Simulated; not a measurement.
# Cu2O6, a composed functional: a self-consistent calculation at fixed positions

Program: an electronic-structure code (development build), plane waves with its own PAW datasets. The cell is a known structure type with other elements put in, at an estimated volume. It was generated, and needn't be a real material.

## Input

Lengths are in Å, energies in eV and positions fractional. Keys for the starting density, mixing and convergence are left out.

```yaml
crystal:
  lattice:
    - [2.391213, 4.141701, 0.0]
    - [-2.391213, 4.141701, 0.0]
    - [0.0, 0.0, 4.419403]
  atoms:
    - { symbol: Cu, position: [0.3333, 0.3334, 0.25] }
    - { symbol: Cu, position: [0.6666, 0.6667, 0.75] }
    - { symbol: O, position: [0.3333, 0.6667, 0.0] }
    - { symbol: O, position: [0.3333, 0.0, 0.5] }
    - { symbol: O, position: [0.0, 0.3333, 0.0] }
    - { symbol: O, position: [0.6667, 0.3333, 0.5] }
    - { symbol: O, position: [0.6667, 0.0, 0.0] }
    - { symbol: O, position: [0.0, 0.6667, 0.5] }
kpoints:
  mp_grid: { grid: [4, 4, 4], shift: [0.0, 0.0, 0.0] }
magnetization:
  spin_polarized: false
scf:
  occupations: { method: fermi_dirac }
  lower_state_search: "off"
hamiltonian:
  pseudopotentials: { kind: paw }
  xc: { exchange: { rpbe: 0.52, slater: 0.48 }, correlation: pbe }
basis:
  ecutwfc: 420
```

## Result

- Free energy: -16490.4011 eV per cell, -2061.3001 eV per atom (its zero depends on the PAW datasets)
- Energy extrapolated to zero smearing: -16490.2111 eV per cell
- Valence electrons: 74
- k-points at the start of the run: 24
- Spin: not polarised

Electrons near each atom are the smooth valence density's integral over a sphere (radii in Å: Cu 1.40, O 0.95). The spheres may overlap, only waves up to 11 Å⁻¹ are summed, and the values aren't ionic charges.

| Atom | Electrons |
|---|---|
| Cu 1 | 19.44 |
| Cu 2 | 19.44 |
| O 3 | 5.32 |
| O 4 | 5.32 |
| O 5 | 5.32 |
| O 6 | 5.32 |
| O 7 | 5.32 |
| O 8 | 5.32 |

Long-wave Fourier components of the smooth valence density, as its integral over the cell times exp(-iG·r), in electrons:

| h k l | d, Å | Re | Im |
|---|---|---|---|
| 0 1 0 | 4.142 | -15.9 | 0.01 |
| 1 0 0 | 4.142 | -15.9 | -0.01 |
| 1 1 0 | 4.142 | -15.9 | 0.00 |
| 0 1 1 | 3.022 | -24.7 | 0.01 |
| 0 1 -1 | 3.022 | 24.7 | -0.01 |
| 1 0 1 | 3.022 | -24.7 | -0.01 |
| 1 0 -1 | 3.022 | 24.7 | 0.01 |
| 1 1 1 | 3.022 | 24.7 | 0.00 |
| 1 1 -1 | 3.022 | -24.7 | 0.00 |
| 1 -1 0 | 2.391 | 14.8 | 0.02 |
| 1 2 0 | 2.391 | 14.8 | -0.01 |
| 2 1 0 | 2.391 | 14.8 | 0.01 |
| 0 0 2 | 2.210 | -4.61 | 0.00 |
| 1 -1 1 | 2.103 | 0.00 | 16.0 |

This state isn't known to be the ground state.
